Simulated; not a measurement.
# O12Ti4B4, PBE: a self-consistent calculation at fixed positions

Program: an electronic-structure code (development build), plane waves with its own PAW datasets. The cell is a slab in vacuum. It was generated, and needn't be a real material.

## Input

Lengths are in Å, energies in eV and positions fractional. Keys for the starting density, mixing and convergence are left out.

```yaml
crystal:
  lattice:
    - [4.732832, 0.0, 0.0]
    - [-2.412627, 5.128826, 0.0]
    - [0.0, 0.0, 17.598234]
  atoms:
    - { symbol: O, position: [0.482159, 0.61999, 0.140739] }
    - { symbol: O, position: [0.874902, 0.420506, 0.372524] }
    - { symbol: O, position: [0.028866, 0.711156, 0.043792] }
    - { symbol: O, position: [0.424004, 0.497939, 0.281413] }
    - { symbol: O, position: [0.887362, 0.555082, 0.211151] }
    - { symbol: O, position: [0.297506, 0.357061, 0.446086] }
    - { symbol: O, position: [0.024798, 0.104868, 0.161241] }
    - { symbol: O, position: [0.428439, 0.899889, 0.396634] }
    - { symbol: O, position: [0.08526, 0.233775, 0.02473] }
    - { symbol: O, position: [0.476977, 0.026331, 0.257088] }
    - { symbol: O, position: [0.596506, 0.168029, 0.09487] }
    - { symbol: O, position: [0.01172, 0.958825, 0.322747] }
    - { symbol: Ti, position: [0.248248, 0.86585, 0.152706] }
    - { symbol: Ti, position: [0.643387, 0.665043, 0.388585] }
    - { symbol: Ti, position: [0.560737, 0.464166, 0.03199] }
    - { symbol: Ti, position: [0.946453, 0.261696, 0.267314] }
    - { symbol: B, position: [0.61053, 0.565122, 0.20998] }
    - { symbol: B, position: [0.998003, 0.349231, 0.445855] }
    - { symbol: B, position: [0.901799, 0.154264, 0.092199] }
    - { symbol: B, position: [0.28387, 0.946496, 0.327542] }
kpoints:
  mp_grid: { grid: [4, 4, 1], shift: [0.0, 0.0, 0.0] }
magnetization:
  spin_polarized: false
scf:
  occupations: { method: fermi_dirac }
  lower_state_search: "off"
hamiltonian:
  pseudopotentials: { kind: paw }
  xc: pbe
basis:
  ecutwfc: 420
```

## Result

- Free energy: -17444.3626 eV per cell, -872.2181 eV per atom (its zero depends on the PAW datasets)
- Energy extrapolated to zero smearing: -17444.0690 eV per cell
- Valence electrons: 132
- k-points at the start of the run: 10
- Spin: not polarised

Electrons near each atom are the smooth valence density's integral over a sphere (radii in Å: O 0.95, Ti 1.40, B 1.15). The spheres may overlap, only waves up to 11 Å⁻¹ are summed, and the values aren't ionic charges.

| Atom | Electrons |
|---|---|
| O 1 | 5.79 |
| O 2 | 5.72 |
| O 3 | 5.51 |
| O 4 | 5.78 |
| O 5 | 5.93 |
| O 6 | 5.73 |
| O 7 | 5.84 |
| O 8 | 5.73 |
| O 9 | 5.76 |
| O 10 | 5.80 |
| O 11 | 5.79 |
| O 12 | 5.92 |
| Ti 13 | 11.00 |
| Ti 14 | 10.90 |
| Ti 15 | 10.76 |
| Ti 16 | 11.04 |
| B 17 | 4.78 |
| B 18 | 3.52 |
| B 19 | 4.51 |
| B 20 | 4.76 |

Long-wave Fourier components of the smooth valence density, as the integral over the cell of the density times exp(-iG·r), in electrons:

| h k l | d, Å | Re | Im |
|---|---|---|---|
| 0 0 1 | 17.598 | 13.3 | -87.4 |
| 0 0 2 | 8.799 | -8.06 | -2.88 |
| 0 0 3 | 5.866 | 12.0 | -23.5 |
| 0 1 0 | 5.129 | -9.91 | -4.24 |
| 0 1 1 | 4.924 | 0.54 | -2.67 |
| 0 1 -1 | 4.924 | 0.88 | -4.13 |
| 0 1 2 | 4.431 | -12.5 | -8.15 |
| 0 1 -2 | 4.431 | -9.82 | 3.40 |
| 0 0 4 | 4.400 | -4.87 | -4.56 |
| 1 -1 0 | 4.312 | 6.44 | -1.03 |
| 1 0 0 | 4.283 | -1.38 | -1.28 |
| 1 -1 1 | 4.188 | 0.86 | -9.01 |
| 1 -1 -1 | 4.188 | -0.58 | -11.2 |
| 1 0 1 | 4.161 | 3.05 | -2.93 |

This state isn't known to be the ground state.
